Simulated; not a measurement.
# Eu6S8, PBE: a self-consistent calculation at fixed positions

Program: an electronic-structure code (development build), plane waves with its own PAW datasets. The cell is strained, with displaced atoms. It was generated, and needn't be a real material.

## Input

Lengths are in Å, energies in eV and positions fractional. Keys for the starting density, mixing and convergence are left out.

```yaml
crystal:
  lattice:
    - [-4.077501, 4.240865, 4.065497]
    - [4.14471, -4.193836, 4.085677]
    - [4.004602, 4.120938, -4.018468]
  atoms:
    - { symbol: Eu, position: [0.287559, 0.632768, 0.352255] }
    - { symbol: Eu, position: [0.352205, 0.23666, 0.614036] }
    - { symbol: Eu, position: [0.712399, 0.873264, 0.115512] }
    - { symbol: Eu, position: [0.111858, 0.746209, 0.847801] }
    - { symbol: Eu, position: [0.616477, 0.409385, 0.252361] }
    - { symbol: Eu, position: [0.887853, 0.149489, 0.754986] }
    - { symbol: S, position: [0.144384, 0.131258, 0.148958] }
    - { symbol: S, position: [0.833543, 0.501882, 0.985026] }
    - { symbol: S, position: [0.52408, 0.004548, 0.388459] }
    - { symbol: S, position: [0.997304, 0.850697, 0.454907] }
    - { symbol: S, position: [0.327899, 0.492074, 0.978235] }
    - { symbol: S, position: [0.659807, 0.647889, 0.630358] }
    - { symbol: S, position: [0.023038, 0.367607, 0.533794] }
    - { symbol: S, position: [0.487741, 0.007711, 0.850709] }
kpoints:
  mp_grid: { grid: [3, 3, 3], shift: [0.0, 0.5, 0.0] }
magnetization:
  spin_polarized: false
scf:
  occupations: { method: fermi_dirac }
  lower_state_search: "off"
hamiltonian:
  pseudopotentials: { kind: paw }
  xc: pbe
basis:
  ecutwfc: 420
```

## Result

- Free energy: -59802.6916 eV per cell, -4271.6208 eV per atom (its zero depends on the PAW datasets)
- Energy extrapolated to zero smearing: -59800.4018 eV per cell
- Valence electrons: 150
- k-points at the start of the run: 14
- Spin: not polarised

Electrons near each atom are the smooth valence density's integral over a sphere (radii in Å: Eu 1.40, S 1.32). The spheres may overlap, only waves up to 11 Å⁻¹ are summed, and the values aren't ionic charges.

| Atom | Electrons |
|---|---|
| Eu 1 | 14.91 |
| Eu 2 | 14.90 |
| Eu 3 | 14.84 |
| Eu 4 | 14.89 |
| Eu 5 | 14.90 |
| Eu 6 | 14.90 |
| S 7 | 5.43 |
| S 8 | 5.41 |
| S 9 | 5.57 |
| S 10 | 5.47 |
| S 11 | 5.60 |
| S 12 | 5.52 |
| S 13 | 5.48 |
| S 14 | 5.45 |

Long-wave Fourier components of the smooth valence density, as the integral over the cell of the density times exp(-iG·r), in electrons:

| h k l | d, Å | Re | Im |
|---|---|---|---|
| 1 -1 0 | 5.888 | 3.87 | 3.50 |
| 1 0 0 | 5.870 | -3.50 | -1.94 |
| 0 1 0 | 5.811 | -2.32 | 1.67 |
| 0 1 -1 | 5.802 | -6.56 | -0.61 |
| 0 0 1 | 5.784 | -1.25 | 1.36 |
| 1 0 -1 | 5.715 | -0.58 | -7.19 |
| 1 -1 1 | 4.180 | 0.34 | -3.52 |
| 1 1 -1 | 4.075 | 0.75 | 5.58 |
| 1 -1 -1 | 4.074 | -5.15 | 7.72 |
| 2 -1 0 | 3.408 | -13.5 | 15.3 |
| 1 -2 1 | 3.400 | -6.20 | -23.0 |
| 1 0 1 | 3.386 | 13.1 | 31.5 |
| 1 -2 0 | 3.373 | 6.96 | 24.6 |
| 1 1 0 | 3.363 | 9.77 | 15.1 |

This state isn't known to be the ground state. Spin polarisation was switched off, and a magnetic state may lie much lower.
